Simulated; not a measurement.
# SnNbPtMn3Cl6, PBE: a self-consistent calculation at fixed positions

Program: an electronic-structure code (development build), plane waves with its own PAW datasets. The cell is a stack of two films. It was generated, and needn't be a real material.

## Input

Lengths are in Å, energies in eV and positions fractional. Keys for the starting density, mixing and convergence are left out.

```yaml
crystal:
  lattice:
    - [4.144422, 0.01676, 0.007338]
    - [-2.057696, 3.523343, -0.021079]
    - [0.035947, -0.098489, 20.283975]
  atoms:
    - { symbol: Sn, position: [0.063271, 0.460128, 0.09796] }
    - { symbol: Nb, position: [0.725342, 0.751043, 0.16236] }
    - { symbol: Pt, position: [0.406876, 0.125777, 0.055608] }
    - { symbol: Mn, position: [0.507613, 0.580499, 0.451285] }
    - { symbol: Mn, position: [0.163404, 0.894148, 0.693544] }
    - { symbol: Mn, position: [0.829252, 0.229092, 0.939284] }
    - { symbol: Cl, position: [0.835428, 0.212071, 0.39221] }
    - { symbol: Cl, position: [0.465603, 0.545805, 0.635253] }
    - { symbol: Cl, position: [0.186387, 0.913165, 0.882174] }
    - { symbol: Cl, position: [0.464991, 0.542484, 0.265744] }
    - { symbol: Cl, position: [0.139133, 0.903569, 0.511175] }
    - { symbol: Cl, position: [0.820029, 0.188217, 0.757505] }
kpoints:
  mp_grid: { grid: [5, 5, 1], shift: [0.5, 0.5, 0.5] }
magnetization:
  spin_polarized: false
scf:
  occupations: { method: fermi_dirac }
  lower_state_search: "off"
hamiltonian:
  pseudopotentials: { kind: paw }
  xc: pbe
basis:
  ecutwfc: 420
```

## Result

- Free energy: -41269.6546 eV per cell, -3439.1379 eV per atom (its zero depends on the PAW datasets)
- Energy extrapolated to zero smearing: -41269.2046 eV per cell
- Valence electrons: 132
- k-points at the start of the run: 13
- Spin: not polarised

Electrons near each atom are the smooth valence density's integral over a sphere (radii in Å: Sn 1.40, Nb 1.40, Pt 1.40, Mn 1.40, Cl 1.28). The spheres may overlap, only waves up to 11 Å⁻¹ are summed, and the values aren't ionic charges.

| Atom | Electrons |
|---|---|
| Sn 1 | 12.83 |
| Nb 2 | 11.29 |
| Pt 3 | 17.07 |
| Mn 4 | 13.82 |
| Mn 5 | 13.79 |
| Mn 6 | 13.80 |
| Cl 7 | 6.13 |
| Cl 8 | 6.13 |
| Cl 9 | 6.12 |
| Cl 10 | 6.21 |
| Cl 11 | 6.13 |
| Cl 12 | 6.12 |

Long-wave Fourier components of the smooth valence density, as its integral over the cell times exp(-iG·r), in electrons:

| h k l | d, Å | Re | Im |
|---|---|---|---|
| 0 0 1 | 20.283 | 17.0 | -3.94 |
| 0 0 2 | 10.142 | 18.0 | -18.0 |
| 0 0 3 | 6.761 | 2.01 | -28.0 |
| 0 0 4 | 5.071 | -5.17 | 23.8 |
| 0 0 5 | 4.057 | -28.2 | -12.3 |
| 1 0 0 | 3.587 | -3.10 | -3.29 |
| 1 -1 0 | 3.562 | -1.14 | -3.18 |
| 1 0 -1 | 3.534 | 1.48 | -8.12 |
| 0 1 0 | 3.531 | 1.81 | -3.15 |
| 1 0 1 | 3.531 | 19.0 | 18.4 |
| 1 -1 1 | 3.513 | -11.3 | -14.9 |
| 1 -1 -1 | 3.503 | -35.0 | 7.88 |
| 0 1 -1 | 3.485 | 8.46 | -41.0 |
| 0 1 1 | 3.473 | 11.5 | -3.99 |

This state isn't known to be the ground state.
